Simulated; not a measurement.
# PBO4, HSE06: a self-consistent calculation at fixed positions

Program: an electronic-structure code (development build), plane waves with its own PAW datasets. The cell is a known structure type with other elements put in, then strained and with its atoms displaced. It was generated, and needn't be a real material.

## Input

Lengths are in Å, energies in eV and positions fractional. Keys for the starting density, mixing and convergence are left out.

```yaml
crystal:
  lattice:
    - [0.078204, 4.326402, -0.001364]
    - [4.25964, 0.078204, 0.047846]
    - [2.132452, 2.203343, -3.095017]
  atoms:
    - { symbol: P, position: [0.004088, 0.976996, 0.007821] }
    - { symbol: B, position: [0.743269, 0.242511, 0.4938] }
    - { symbol: O, position: [0.38959, 0.293946, 0.714016] }
    - { symbol: O, position: [0.69822, 0.127541, 0.278333] }
    - { symbol: O, position: [0.876982, 0.98496, 0.729635] }
    - { symbol: O, position: [0.01799, 0.592178, 0.293138] }
kpoints:
  mp_grid: { grid: [3, 3, 4], shift: [0, 0, 0] }
magnetization:
  spin_polarized: false
scf:
  occupations: { method: methfessel_paxton, width: 0.2277 }
hamiltonian:
  pseudopotentials: { kind: paw }
  xc: hse06
basis:
  ecutwfc: 420
```

## Result

The hybrid ran on the mesh above. Its free energy and density were then corrected to a 5×5×6 mesh, by adding the change that a PBE run showed between the two meshes.

- Free energy: -3184.3067 eV per cell, -530.7178 eV per atom (its zero depends on the PAW datasets)
- Valence electrons: 32
- k-points at the start of the run: 19
- Spin: not polarised

Electrons near each atom are the smooth valence density's integral over a sphere (radii in Å: P 1.39, B 1.15, O 0.95). The spheres may overlap, only waves up to 11 Å⁻¹ are summed, and the values aren't ionic charges.

| Atom | Electrons |
|---|---|
| P 1 | 9.08 |
| B 2 | 5.85 |
| O 3 | 6.07 |
| O 4 | 6.09 |
| O 5 | 6.08 |
| O 6 | 6.07 |

Long-wave Fourier components of the smooth valence density, as its integral over the cell times exp(-iG·r), in electrons:

| h k l | d, Å | Re | Im |
|---|---|---|---|
| 1 0 1 | 3.555 | 5.16 | -5.28 |
| 0 1 0 | 3.554 | 4.89 | -6.23 |
| 1 0 0 | 3.551 | 4.95 | 5.74 |
| 0 1 1 | 3.479 | 5.16 | 6.53 |
| 0 0 1 | 3.118 | -3.24 | -0.01 |
| 1 1 1 | 3.090 | 0.28 | -0.50 |
| 1 -1 0 | 2.980 | -0.53 | -0.05 |
| 1 1 0 | 2.212 | 0.93 | 11.4 |
| 1 1 2 | 2.178 | 0.84 | -10.8 |
| 1 -1 1 | 2.173 | 1.22 | 11.7 |
| 2 0 1 | 2.162 | -8.78 | -0.41 |
| 1 -1 -1 | 2.136 | 1.72 | -11.0 |
| 0 2 1 | 2.128 | -7.61 | 0.46 |
| 0 1 -1 | 1.885 | -1.66 | -1.49 |

This state isn't known to be the ground state.
